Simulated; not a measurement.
# Cu2Te2Se2, a composed functional: a self-consistent calculation at fixed positions

Program: an electronic-structure code (development build), plane waves with its own PAW datasets. The cell is a known structure type with other elements put in, then strained and with its atoms displaced. It was generated, and needn't be a real material.

## Input

Lengths are in Å, energies in eV and positions fractional. Keys for the starting density, mixing and convergence are left out.

```yaml
crystal:
  lattice:
    - [4.301636, -0.044862, 0.132387]
    - [-0.044479, 4.455801, 0.048956]
    - [0.203499, 0.075899, 6.380363]
  atoms:
    - { symbol: Cu, position: [0.273803, 0.740594, 0.10053] }
    - { symbol: Cu, position: [0.77229, 0.277164, 0.899625] }
    - { symbol: Te, position: [0.255896, 0.260897, 0.452444] }
    - { symbol: Te, position: [0.737515, 0.747011, 0.553471] }
    - { symbol: Se, position: [0.258025, 0.228261, 0.86294] }
    - { symbol: Se, position: [0.766206, 0.715806, 0.094712] }
kpoints:
  mp_grid: { grid: [4, 4, 3], shift: [0.0, 0.0, 0.5] }
magnetization:
  spin_polarized: false
scf:
  occupations: { method: fermi_dirac }
  lower_state_search: "off"
hamiltonian:
  pseudopotentials: { kind: paw }
  xc: { exchange: r2scan, correlation: pbe }
basis:
  ecutwfc: 500
```

## Result

- Free energy: -38203.1527 eV per cell, -6367.1921 eV per atom (its zero depends on the PAW datasets)
- Energy extrapolated to zero smearing: -38203.1097 eV per cell
- Valence electrons: 102
- k-points at the start of the run: 26
- Spin: not polarised

Electrons near each atom are the smooth valence density's integral over a sphere (radii in Å: Cu 1.40, Te 1.40, Se 1.40). The spheres may overlap, only waves up to 11 Å⁻¹ are summed, and the values aren't ionic charges.

| Atom | Electrons |
|---|---|
| Cu 1 | 18.93 |
| Cu 2 | 19.02 |
| Te 3 | 13.99 |
| Te 4 | 13.95 |
| Se 5 | 15.48 |
| Se 6 | 15.49 |

Long-wave Fourier components of the smooth valence density, as its integral over the cell times exp(-iG·r), in electrons:

| h k l | d, Å | Re | Im |
|---|---|---|---|
| 0 0 1 | 6.370 | 23.7 | 3.34 |
| 0 1 0 | 4.454 | -5.89 | 0.12 |
| 1 0 0 | 4.295 | -0.86 | -0.03 |
| 0 1 1 | 3.692 | 24.4 | 4.12 |
| 1 0 1 | 3.670 | -7.38 | 3.65 |
| 0 1 -1 | 3.610 | -30.4 | 0.41 |
| 1 0 -1 | 3.461 | 10.6 | 0.85 |
| 0 0 2 | 3.185 | 27.3 | 0.15 |
| 1 -1 0 | 3.125 | 11.5 | -2.06 |
| 1 1 0 | 3.059 | -12.2 | -7.97 |
| 1 -1 1 | 2.839 | -22.9 | -0.33 |
| 1 1 1 | 2.826 | 26.0 | -8.99 |
| 1 -1 -1 | 2.774 | -25.7 | -5.01 |
| 1 1 -1 | 2.694 | 20.5 | -3.35 |

This state isn't known to be the ground state.
